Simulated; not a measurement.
# F6OsHg, PBEsol: a self-consistent calculation at fixed positions

Program: an electronic-structure code (development build), plane waves with its own PAW datasets. The cell is a known structure type with other elements put in, then strained and with its atoms displaced. It was generated, and needn't be a real material.

## Input

Lengths are in Å, energies in eV and positions fractional. Keys for the starting density, mixing and convergence are left out.

```yaml
crystal:
  lattice:
    - [5.209976, 0.136512, 0.095063]
    - [-2.486765, 4.409754, -0.11868]
    - [0.009333, -3.061517, 4.89826]
  atoms:
    - { symbol: F, position: [0.223242, 0.864239, 0.801707] }
    - { symbol: F, position: [0.933726, 0.168184, 0.786525] }
    - { symbol: F, position: [0.619828, 0.528167, 0.774732] }
    - { symbol: F, position: [0.795357, 0.187615, 0.245701] }
    - { symbol: F, position: [0.052159, 0.820014, 0.207815] }
    - { symbol: F, position: [0.378611, 0.474549, 0.222427] }
    - { symbol: Os, position: [0.994061, 0.967985, 0.975567] }
    - { symbol: Hg, position: [0.514758, 0.021957, 0.517115] }
kpoints:
  mp_grid: { grid: [4, 5, 4], shift: [0.0, 0.5, 0.0] }
magnetization:
  spin_polarized: false
scf:
  occupations: { method: gaussian, width: 0.2568 }
  lower_state_search: "off"
hamiltonian:
  pseudopotentials: { kind: paw }
  xc: pbesol
basis:
  ecutwfc: 420
```

## Result

- Free energy: -29715.1142 eV per cell, -3714.3893 eV per atom (its zero depends on the PAW datasets)
- Energy extrapolated to zero smearing: -29714.9686 eV per cell
- Valence electrons: 78
- k-points at the start of the run: 42
- Spin: not polarised

Electrons near each atom are the smooth valence density's integral over a sphere (radii in Å: F 0.96, Os 1.40, Hg 1.40). The spheres may overlap, only waves up to 11 Å⁻¹ are summed, and the values aren't ionic charges.

| Atom | Electrons |
|---|---|
| F 1 | 6.91 |
| F 2 | 6.72 |
| F 3 | 6.78 |
| F 4 | 6.67 |
| F 5 | 6.71 |
| F 6 | 6.67 |
| Os 7 | 16.10 |
| Hg 8 | 18.54 |

Long-wave Fourier components of the smooth valence density, as its integral over the cell times exp(-iG·r), in electrons:

| h k l | d, Å | Re | Im |
|---|---|---|---|
| 0 0 1 | 4.846 | 3.42 | 3.16 |
| 1 0 0 | 4.411 | 1.53 | 2.25 |
| 0 1 -1 | 4.314 | -1.68 | 0.66 |
| 1 -1 0 | 4.153 | -1.18 | -3.22 |
| 1 0 -1 | 3.862 | 28.2 | -1.87 |
| 1 -1 1 | 3.844 | 29.1 | -1.39 |
| 0 1 0 | 3.754 | 24.6 | -0.66 |
| 1 0 1 | 2.876 | 20.7 | -3.13 |
| 0 1 -2 | 2.867 | 20.0 | -0.51 |
| 1 -1 -1 | 2.737 | 17.0 | -3.05 |
| 1 1 -1 | 2.648 | 5.86 | -0.75 |
| 2 -1 0 | 2.601 | 5.38 | -2.06 |
| 1 -2 1 | 2.529 | 1.48 | -1.28 |
| 1 -1 2 | 2.481 | -5.90 | 0.73 |

This state isn't known to be the ground state.
